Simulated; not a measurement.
# Cs2MoCl6, a composed functional: a self-consistent calculation at fixed positions

Program: an electronic-structure code (development build), plane waves with its own PAW datasets. The cell is a slab in vacuum. It was generated, and needn't be a real material.

## Input

Lengths are in Å, energies in eV and positions fractional. Keys for the starting density, mixing and convergence are left out.

```yaml
crystal:
  lattice:
    - [7.296117, 0.0, 0.0]
    - [3.680049, 6.268674, 0.0]
    - [0.0, 0.0, 19.94328412]
  atoms:
    - { symbol: Cs, position: [0.503646, 0.500206, 0.57379136] }
    - { symbol: Cs, position: [0.83109, 0.83377, 0.42620864] }
    - { symbol: Mo, position: [0.168016, 0.166899, 0.50017095] }
    - { symbol: Cl, position: [0.476071, 0.023364, 0.56811479] }
    - { symbol: Cl, position: [0.315946, 0.864754, 0.43364558] }
    - { symbol: Cl, position: [0.861143, 0.322404, 0.43076043] }
    - { symbol: Cl, position: [0.018271, 0.482773, 0.5664544] }
    - { symbol: Cl, position: [0.320918, 0.323578, 0.42999004] }
    - { symbol: Cl, position: [0.013332, 0.015056, 0.56709178] }
kpoints:
  mp_grid: { grid: [3, 3, 1], shift: [0.0, 0.5, 0.0] }
magnetization:
  spin_polarized: false
scf:
  occupations: { method: gaussian, width: 0.024 }
  lower_state_search: "off"
hamiltonian:
  pseudopotentials: { kind: paw }
  xc:
    exchange: { pbe: { weight: 1.0, kappa: 0.732, mu: 0.2177 } }
    correlation: { pbe: { weight: 1.0, beta: 0.0859 } }
efield:
  axis: 3
  dipole_correction: true
  amplitude: -0.013
basis:
  ecutwfc: 420
```

## Result

- Free energy: -22737.8599 eV per cell, -2526.4289 eV per atom (its zero depends on the PAW datasets)
- Energy extrapolated to zero smearing: -22737.8554 eV per cell
- Valence electrons: 74
- k-points at the start of the run: 5
- Spin: not polarised

Electrons near each atom are the smooth valence density's integral over a sphere (radii in Å: Cs 1.40, Mo 1.40, Cl 1.28). The spheres may overlap, only waves up to 11 Å⁻¹ are summed, and the values aren't ionic charges.

| Atom | Electrons |
|---|---|
| Cs 1 | 6.68 |
| Cs 2 | 6.68 |
| Mo 3 | 12.67 |
| Cl 4 | 6.24 |
| Cl 5 | 6.26 |
| Cl 6 | 6.24 |
| Cl 7 | 6.24 |
| Cl 8 | 6.23 |
| Cl 9 | 6.25 |

Long-wave Fourier components of the smooth valence density, as the integral over the cell of the density times exp(-iG·r), in electrons:

| h k l | d, Å | Re | Im |
|---|---|---|---|
| 0 0 1 | 19.943 | -67.1 | -0.14 |
| 0 0 2 | 9.972 | 48.8 | 0.18 |
| 0 0 3 | 6.648 | -25.1 | -0.09 |
| 1 1 0 | 6.320 | -7.68 | -11.9 |
| 1 0 0 | 6.292 | 7.35 | -12.8 |
| 0 1 0 | 6.269 | 7.21 | -13.0 |
| 1 1 1 | 6.025 | 7.95 | 13.1 |
| 1 1 -1 | 6.025 | 6.96 | 10.4 |
| 1 0 1 | 6.000 | -6.47 | 11.1 |
| 1 0 -1 | 6.000 | -7.91 | 13.9 |
| 0 1 1 | 5.980 | -6.47 | 11.4 |
| 0 1 -1 | 5.980 | -7.67 | 13.7 |
| 1 1 2 | 5.338 | -7.51 | -13.2 |
| 1 1 -2 | 5.338 | -6.12 | -9.04 |

This state isn't known to be the ground state.
